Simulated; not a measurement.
# O8V2In2, PBE: a self-consistent calculation at fixed positions

Program: an electronic-structure code (development build), plane waves with its own PAW datasets. The cell matches entry 2106117 of the Crystallography Open Database, at 0.971 times its volume per atom.

## Input

Lengths are in Å, energies in eV and positions fractional. Keys for the starting density, mixing and convergence are left out.

```yaml
crystal:
  lattice:
    - [2.854729, 4.229852, 0.0]
    - [2.854729, -4.229852, 0.0]
    - [0.0, 0.0, -6.52849]
  atoms:
    - { symbol: O, position: [0.2503, 0.7497, 0.9566] }
    - { symbol: O, position: [0.7497, 0.2503, 0.4566] }
    - { symbol: O, position: [0.7497, 0.2503, 0.0434] }
    - { symbol: O, position: [0.2503, 0.7497, 0.5434] }
    - { symbol: V, position: [0.36258, 0.63742, 0.75] }
    - { symbol: V, position: [0.63742, 0.36258, 0.25] }
    - { symbol: O, position: [0.738, 0.7806, 0.75] }
    - { symbol: O, position: [0.262, 0.2194, 0.25] }
    - { symbol: O, position: [0.7806, 0.738, 0.25] }
    - { symbol: O, position: [0.2194, 0.262, 0.75] }
    - { symbol: In, position: [0.0, 0.0, 0.0] }
    - { symbol: In, position: [0.0, 0.0, 0.5] }
kpoints:
  mp_grid: { grid: [4, 4, 3], shift: [0.0, 0.0, 0.0] }
magnetization:
  spin_polarized: false
scf:
  occupations: { method: fermi_dirac }
  lower_state_search: "off"
hamiltonian:
  pseudopotentials: { kind: paw }
  xc: pbe
basis:
  ecutwfc: 420
```

## Result

- Free energy: -21564.6264 eV per cell, -1797.0522 eV per atom (its zero depends on the PAW datasets)
- Energy extrapolated to zero smearing: -21564.6264 eV per cell
- Valence electrons: 100
- k-points at the start of the run: 14
- Spin: not polarised

Electrons near each atom are the smooth valence density's integral over a sphere (radii in Å: O 0.95, V 1.40, In 1.40). The spheres may overlap, only waves up to 11 Å⁻¹ are summed, and the values aren't ionic charges.

| Atom | Electrons |
|---|---|
| O 1 | 5.75 |
| O 2 | 5.75 |
| O 3 | 5.75 |
| O 4 | 5.75 |
| V 5 | 14.86 |
| V 6 | 14.86 |
| O 7 | 5.75 |
| O 8 | 5.75 |
| O 9 | 5.75 |
| O 10 | 5.75 |
| In 11 | 11.68 |
| In 12 | 11.68 |

Long-wave Fourier components of the smooth valence density, as its integral over the cell times exp(-iG·r), in electrons:

| h k l | d, Å | Re | Im |
|---|---|---|---|
| 0 1 0 | 4.732 | 7.61 | 0.00 |
| 1 0 0 | 4.732 | 7.61 | 0.00 |
| 1 -1 0 | 4.230 | 14.8 | 0.00 |
| 0 1 1 | 3.832 | -19.6 | 0.00 |
| 0 1 -1 | 3.832 | 19.6 | 0.00 |
| 1 0 1 | 3.832 | 19.6 | 0.00 |
| 1 0 -1 | 3.832 | -19.6 | 0.00 |
| 1 -1 1 | 3.550 | -23.0 | 0.00 |
| 1 -1 -1 | 3.550 | 23.0 | 0.00 |
| 0 0 2 | 3.264 | -4.25 | 0.00 |
| 1 1 0 | 2.855 | 30.1 | 0.00 |
| 0 1 2 | 2.687 | 22.5 | 0.00 |
| 0 1 -2 | 2.687 | 22.5 | 0.00 |
| 1 0 2 | 2.687 | 22.5 | 0.00 |

This state isn't known to be the ground state.
